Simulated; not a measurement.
# Mg2Sb2Tm, PBE: a self-consistent calculation at fixed positions

Program: an electronic-structure code (development build), plane waves with its own PAW datasets. The cell is a known structure type with other elements put in, then strained and with its atoms displaced. It was generated, and needn't be a real material.

## Input

Lengths are in Å, energies in eV and positions fractional. Keys for the starting density, mixing and convergence are left out.

```yaml
crystal:
  lattice:
    - [4.483154, 0.003955, -0.055891]
    - [-2.238152, 3.882339, 0.011429]
    - [-0.093112, -0.031772, 7.499949]
  atoms:
    - { symbol: Mg, position: [0.369826, 0.682011, 0.619544] }
    - { symbol: Mg, position: [0.674249, 0.367169, 0.343178] }
    - { symbol: Sb, position: [0.293602, 0.678173, 0.281604] }
    - { symbol: Sb, position: [0.684696, 0.392096, 0.735454] }
    - { symbol: Tm, position: [0.011734, 0.0127, 0.996926] }
kpoints:
  mp_grid: { grid: [5, 5, 3], shift: [0.5, 0.0, 0.5] }
magnetization:
  spin_polarized: false
scf:
  occupations: { method: fermi_dirac }
  lower_state_search: "off"
hamiltonian:
  pseudopotentials: { kind: paw }
  xc: pbe
basis:
  ecutwfc: 420
```

## Result

- Free energy: -29730.2628 eV per cell, -5946.0526 eV per atom (its zero depends on the PAW datasets)
- Energy extrapolated to zero smearing: -29730.0752 eV per cell
- Valence electrons: 73
- k-points at the start of the run: 38
- Spin: not polarised

Electrons near each atom are the smooth valence density's integral over a sphere (radii in Å: Mg 1.40, Sb 1.40, Tm 1.40). The spheres may overlap, only waves up to 11 Å⁻¹ are summed, and the values aren't ionic charges.

| Atom | Electrons |
|---|---|
| Mg 1 | 9.20 |
| Mg 2 | 9.17 |
| Sb 3 | 13.47 |
| Sb 4 | 13.38 |
| Tm 5 | 20.81 |

Long-wave Fourier components of the smooth valence density, as its integral over the cell times exp(-iG·r), in electrons:

| h k l | d, Å | Re | Im |
|---|---|---|---|
| 0 0 1 | 7.498 | 5.45 | -0.74 |
| 1 0 0 | 3.885 | 1.66 | -0.59 |
| 0 1 0 | 3.884 | -3.82 | 2.87 |
| 1 -1 0 | 3.880 | 1.23 | -3.25 |
| 0 0 2 | 3.749 | -5.01 | 2.26 |
| 1 0 -1 | 3.486 | 32.9 | 1.79 |
| 1 -1 -1 | 3.470 | 16.8 | -6.85 |
| 0 1 -1 | 3.461 | 17.8 | -3.42 |
| 0 1 1 | 3.437 | 29.2 | -5.53 |
| 1 -1 1 | 3.422 | 27.5 | 3.74 |
| 1 0 1 | 3.414 | 14.3 | -1.49 |
| 1 0 -2 | 2.733 | 27.1 | -5.99 |
| 1 -1 -2 | 2.720 | 14.9 | 6.78 |
| 0 1 -2 | 2.709 | 18.9 | 0.50 |

This state isn't known to be the ground state.
